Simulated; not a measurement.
# Ru2F6, PBE with spin-orbit coupling: a self-consistent calculation at fixed positions

Program: an electronic-structure code (development build), plane waves with its own PAW datasets. The cell is strained, with displaced atoms. It was generated, and needn't be a real material.

## Input

Lengths are in Å, energies in eV and positions fractional. Keys for the starting density, mixing and convergence are left out.

```yaml
crystal:
  lattice:
    - [2.268602, -1.585723, -4.079351]
    - [0.022988, 2.779337, -4.081233]
    - [3.080414, 1.598167, 4.057541]
  atoms:
    - { symbol: Ru, position: [0.968666, 0.966208, 0.97311], spin: 2, spin_axis: [0.57695, 0.29933, 0.75996] }
    - { symbol: Ru, position: [0.520082, 0.531811, 0.555013], spin: 2, spin_axis: [0.57695, 0.29933, 0.75996] }
    - { symbol: F, position: [0.925546, 0.607437, 0.770306] }
    - { symbol: F, position: [0.264468, 0.899552, 0.781676] }
    - { symbol: F, position: [0.652908, 0.216983, 0.782532] }
    - { symbol: F, position: [0.045558, 0.421165, 0.197909] }
    - { symbol: F, position: [0.701683, 0.129525, 0.226087] }
    - { symbol: F, position: [0.412128, 0.728072, 0.228417] }
kpoints:
  mp_grid: { grid: [5, 5, 4], shift: [0.0, 0.0, 0.0] }
magnetization:
  noncollinear: true
  spin_orbit: true
scf:
  occupations: { method: fermi_dirac }
hamiltonian:
  pseudopotentials: { kind: paw_fr }
  xc: pbe
basis:
  ecutwfc: 420
```

## Result

- Free energy: -16602.3574 eV per cell, -2075.2947 eV per atom (its zero depends on the PAW datasets)
- Energy extrapolated to zero smearing: -16602.2918 eV per cell
- Valence electrons: 74
- k-points at the start of the run: 100
- Spin: spinor wavefunctions
- Total spin moment of the cell: about (1.3, 1.0, 0.8) μB

Electrons near each atom are the smooth valence density's integral over a sphere (radii in Å: Ru 1.40, F 0.96). The spheres may overlap, only waves up to 11 Å⁻¹ are summed, and the values aren't ionic charges. The spin moments are the program's own, under a smooth weight round each atom that overlaps its neighbours', so an atom can show some of a neighbour's spin and they needn't add up to the total.

| Atom | Electrons | Spin moment (x, y, z), μB |
|---|---|---|
| Ru 1 | 17.02 | 0.55, 0.42, 0.37 |
| Ru 2 | 15.35 | 0.34, 0.25, 0.21 |
| F 3 | 6.97 | 0.16, 0.12, 0.11 |
| F 4 | 6.81 | 0.10, 0.07, 0.06 |
| F 5 | 6.96 | 0.17, 0.13, 0.12 |
| F 6 | 6.66 | 0.03, 0.03, 0.02 |
| F 7 | 6.74 | 0.08, 0.06, 0.05 |
| F 8 | 6.69 | 0.07, 0.06, 0.05 |

Long-wave Fourier components of the smooth valence density, as its integral over the cell times exp(-iG·r), in electrons:

| h k l | d, Å | Re | Im |
|---|---|---|---|
| 0 0 1 | 4.533 | 7.63 | 6.13 |
| 0 1 0 | 4.074 | -0.70 | 4.92 |
| 1 1 -1 | 4.074 | 0.39 | 2.14 |
| 1 0 0 | 4.061 | 0.02 | 6.29 |
| 1 1 0 | 3.634 | 22.5 | 0.60 |
| 1 0 -1 | 3.606 | 22.9 | 0.01 |
| 0 1 -1 | 3.600 | 23.6 | -1.78 |
| 0 1 1 | 2.666 | 12.5 | 0.66 |
| 1 0 1 | 2.657 | 15.6 | 1.48 |
| 1 1 -2 | 2.653 | 14.5 | 1.11 |
| 1 2 -1 | 2.469 | 3.66 | 2.28 |
| 2 1 -1 | 2.465 | 4.15 | 2.27 |
| 1 -1 0 | 2.454 | -3.52 | 0.50 |
| 1 1 1 | 2.303 | -0.64 | 8.46 |

This state isn't known to be the ground state.
